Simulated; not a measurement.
# Co4Ge4, a composed functional: a self-consistent calculation at fixed positions

Program: an electronic-structure code (development build), plane waves with its own PAW datasets. The cell is a known structure type with other elements put in, at an estimated volume. It was generated, and needn't be a real material.

## Input

Lengths are in Å, energies in eV and positions fractional. Keys for the starting density, mixing and convergence are left out.

```yaml
crystal:
  lattice:
    - [6.099654, 0.0, 0.0]
    - [0.0, 5.448999, 0.0]
    - [0.0, 0.0, 3.389236]
  atoms:
    - { symbol: Co, position: [0.192, 0.01, 0.25] }
    - { symbol: Co, position: [0.808, 0.99, 0.75] }
    - { symbol: Co, position: [0.692, 0.49, 0.75] }
    - { symbol: Co, position: [0.308, 0.51, 0.25] }
    - { symbol: Ge, position: [0.59, 0.185, 0.25] }
    - { symbol: Ge, position: [0.41, 0.815, 0.75] }
    - { symbol: Ge, position: [0.09, 0.315, 0.75] }
    - { symbol: Ge, position: [0.91, 0.685, 0.25] }
kpoints:
  mp_grid: { grid: [2, 2, 4], shift: [0, 0, 0] }
magnetization:
  spin_polarized: false
scf:
  occupations: { method: fermi_dirac }
hamiltonian:
  pseudopotentials: { kind: paw }
  xc:
    exchange: pbe
    correlation: pbe
    exx: [{ coeff: 0.265, omega: 0.556 }, { coeff: 0.084 }]
basis:
  ecutwfc: 420
```

## Result

The hybrid ran on the mesh above. Its free energy and density were then corrected to a 3×4×5 mesh, by adding the change that a PBE run showed between the two meshes.

- Free energy: -37678.5507 eV per cell, -4709.8188 eV per atom (its zero depends on the PAW datasets)
- Valence electrons: 124
- k-points at the start of the run: 12
- Spin: not polarised

Electrons near each atom are the smooth valence density's integral over a sphere (radii in Å: Co 1.39, Ge 1.40). The spheres may overlap, only waves up to 11 Å⁻¹ are summed, and the values aren't ionic charges.

| Atom | Electrons |
|---|---|
| Co 1 | 16.90 |
| Co 2 | 16.90 |
| Co 3 | 16.90 |
| Co 4 | 16.90 |
| Ge 5 | 13.09 |
| Ge 6 | 13.09 |
| Ge 7 | 13.09 |
| Ge 8 | 13.09 |

Long-wave Fourier components of the smooth valence density, as the integral over the cell of the density times exp(-iG·r), in electrons:

| h k l | d, Å | Re | Im |
|---|---|---|---|
| 1 1 0 | 4.064 | 5.45 | 0.00 |
| 1 -1 0 | 4.064 | 5.45 | 0.00 |
| 2 0 0 | 3.050 | -21.6 | 0.00 |
| 1 0 1 | 2.963 | -26.5 | 0.00 |
| 1 0 -1 | 2.963 | 26.5 | 0.00 |
| 0 2 0 | 2.724 | 22.7 | 0.00 |
| 2 1 0 | 2.661 | -31.7 | 0.00 |
| 2 -1 0 | 2.661 | 31.7 | 0.00 |
| 1 1 1 | 2.603 | 26.3 | 0.00 |
| 1 1 -1 | 2.603 | -26.3 | 0.00 |
| 1 -1 1 | 2.603 | -26.3 | 0.00 |
| 1 -1 -1 | 2.603 | 26.3 | 0.00 |
| 1 2 0 | 2.488 | 8.15 | 0.00 |
| 1 -2 0 | 2.488 | -8.15 | 0.00 |

This state isn't known to be the ground state. Spin polarisation was switched off, and a magnetic state may lie much lower.
